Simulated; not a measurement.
# Bi2Ga2Pd4, HSE06: a self-consistent calculation at fixed positions

Program: an electronic-structure code (development build), plane waves with its own PAW datasets. The cell is a known structure type with other elements put in, at an estimated volume. It was generated, and needn't be a real material.

## Input

Lengths are in Å, energies in eV and positions fractional. Keys for the starting density, mixing and convergence are left out.

```yaml
crystal:
  lattice:
    - [0.0, 0.0, 5.89123]
    - [3.696593, -3.696593, 2.945615]
    - [3.696593, 3.696593, -2.945615]
  atoms:
    - { symbol: Bi, position: [0.25, 0.0, 0.0] }
    - { symbol: Bi, position: [0.75, 0.0, 0.0] }
    - { symbol: Ga, position: [0.75, 0.5, 0.5] }
    - { symbol: Ga, position: [0.25, 0.5, 0.5] }
    - { symbol: Pd, position: [0.657, 0.5, 0.814] }
    - { symbol: Pd, position: [0.157, 0.186, 0.5] }
    - { symbol: Pd, position: [0.343, 0.5, 0.186] }
    - { symbol: Pd, position: [0.843, 0.814, 0.5] }
kpoints:
  mp_grid: { grid: [3, 2, 2], shift: [0, 0, 0] }
magnetization:
  spin_polarized: false
scf:
  occupations: { method: methfessel_paxton, width: 0.0127 }
hamiltonian:
  pseudopotentials: { kind: paw }
  xc: hse06
basis:
  ecutwfc: 420
```

## Result

The hybrid ran on the mesh above. Its free energy and density were then corrected to a 4×4×4 mesh, by adding the change that a PBE run showed between the two meshes.

- Free energy: -60267.6409 eV per cell, -7533.4551 eV per atom (its zero depends on the PAW datasets)
- Valence electrons: 128
- k-points at the start of the run: 6
- Spin: not polarised

Electrons near each atom are the smooth valence density's integral over a sphere (radii in Å: Bi 1.40, Ga 1.40, Pd 1.40). The spheres may overlap, only waves up to 11 Å⁻¹ are summed, and the values aren't ionic charges.

| Atom | Electrons |
|---|---|
| Bi 1 | 12.81 |
| Bi 2 | 12.81 |
| Ga 3 | 13.06 |
| Ga 4 | 13.06 |
| Pd 5 | 17.53 |
| Pd 6 | 17.53 |
| Pd 7 | 17.53 |
| Pd 8 | 17.53 |

Long-wave Fourier components of the smooth valence density, as its integral over the cell times exp(-iG·r), in electrons:

| h k l | d, Å | Re | Im |
|---|---|---|---|
| 0 0 1 | 5.228 | -17.9 | 0.00 |
| 0 1 0 | 5.228 | -17.9 | 0.00 |
| 0 1 1 | 3.697 | 18.3 | 0.00 |
| 0 1 -1 | 3.697 | 18.3 | 0.00 |
| 2 1 -1 | 2.946 | 12.8 | 0.00 |
| 1 0 1 | 2.883 | -34.8 | 0.00 |
| 1 0 -2 | 2.883 | 34.8 | 0.00 |
| 1 1 1 | 2.883 | 34.8 | 0.00 |
| 1 1 -2 | 2.883 | -34.8 | 0.00 |
| 1 2 0 | 2.883 | -34.8 | 0.00 |
| 1 2 -1 | 2.883 | 34.8 | 0.00 |
| 1 -1 0 | 2.883 | 34.8 | 0.00 |
| 1 -1 -1 | 2.883 | -34.8 | 0.00 |
| 0 0 2 | 2.614 | 36.2 | 0.00 |

This state isn't known to be the ground state.
